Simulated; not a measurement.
# As4Sn4Pb, PBE: a self-consistent calculation at fixed positions

Program: an electronic-structure code (development build), plane waves with its own PAW datasets. The cell is a crystal's, with a point defect. It was generated, and needn't be a real material.

## Input

Lengths are in Å, energies in eV and positions fractional. Keys for the starting density, mixing and convergence are left out.

```yaml
crystal:
  lattice:
    - [-0.023931, 6.450094, -0.040067]
    - [6.269989, -0.023931, 0.020078]
    - [3.103288, 3.252477, -6.20644]
  atoms:
    - { symbol: As, position: [0.395457, 0.382486, 0.742322] }
    - { symbol: As, position: [0.633512, 0.140932, 0.234615] }
    - { symbol: As, position: [0.865506, 0.873253, 0.757768] }
    - { symbol: As, position: [0.124511, 0.606448, 0.259368] }
    - { symbol: Sn, position: [0.497581, 0.51944, 0.008567] }
    - { symbol: Sn, position: [0.237785, 0.760713, 0.494327] }
    - { symbol: Sn, position: [0.004365, 0.991146, 0.996438] }
    - { symbol: Sn, position: [0.747448, 0.255046, 0.516001] }
    - { symbol: Pb, position: [0.005616, 0.451293, 0.033862] }
kpoints:
  mp_grid: { grid: [3, 3, 3], shift: [0.0, 0.0, 0.0] }
magnetization:
  spin_polarized: false
scf:
  occupations: { method: fermi_dirac }
  lower_state_search: "off"
hamiltonian:
  pseudopotentials: { kind: paw }
  xc: pbe
basis:
  ecutwfc: 420
```

## Result

- Free energy: -55423.7557 eV per cell, -6158.1951 eV per atom (its zero depends on the PAW datasets)
- Energy extrapolated to zero smearing: -55423.6748 eV per cell
- Valence electrons: 130
- k-points at the start of the run: 14
- Spin: not polarised

Electrons near each atom are the smooth valence density's integral over a sphere (radii in Å: As 1.40, Sn 1.40, Pb 1.40). The spheres may overlap, only waves up to 11 Å⁻¹ are summed, and the values aren't ionic charges.

| Atom | Electrons |
|---|---|
| As 1 | 14.08 |
| As 2 | 14.14 |
| As 3 | 14.12 |
| As 4 | 14.22 |
| Sn 5 | 12.32 |
| Sn 6 | 12.20 |
| Sn 7 | 12.25 |
| Sn 8 | 12.32 |
| Pb 9 | 12.32 |

Long-wave Fourier components of the smooth valence density, as its integral over the cell times exp(-iG·r), in electrons:

| h k l | d, Å | Re | Im |
|---|---|---|---|
| 0 0 1 | 6.196 | 12.1 | -2.03 |
| 1 0 1 | 5.751 | 7.03 | -2.35 |
| 1 0 0 | 5.692 | 10.9 | 1.46 |
| 0 1 0 | 5.609 | -12.9 | -2.87 |
| 0 1 1 | 5.580 | -10.2 | 2.67 |
| 1 -1 0 | 4.513 | -9.62 | 2.39 |
| 1 1 1 | 4.479 | -10.2 | 0.35 |
| 1 -1 1 | 3.671 | 30.7 | 51.0 |
| 1 1 2 | 3.637 | 27.6 | -46.2 |
| 1 -1 -1 | 3.625 | 26.8 | -40.5 |
| 1 1 0 | 3.623 | 30.4 | 41.4 |
| 1 0 2 | 3.498 | 12.7 | -0.83 |
| 0 1 -1 | 3.459 | -4.88 | -5.01 |
| 1 0 -1 | 3.459 | 9.84 | 4.32 |

This state isn't known to be the ground state.
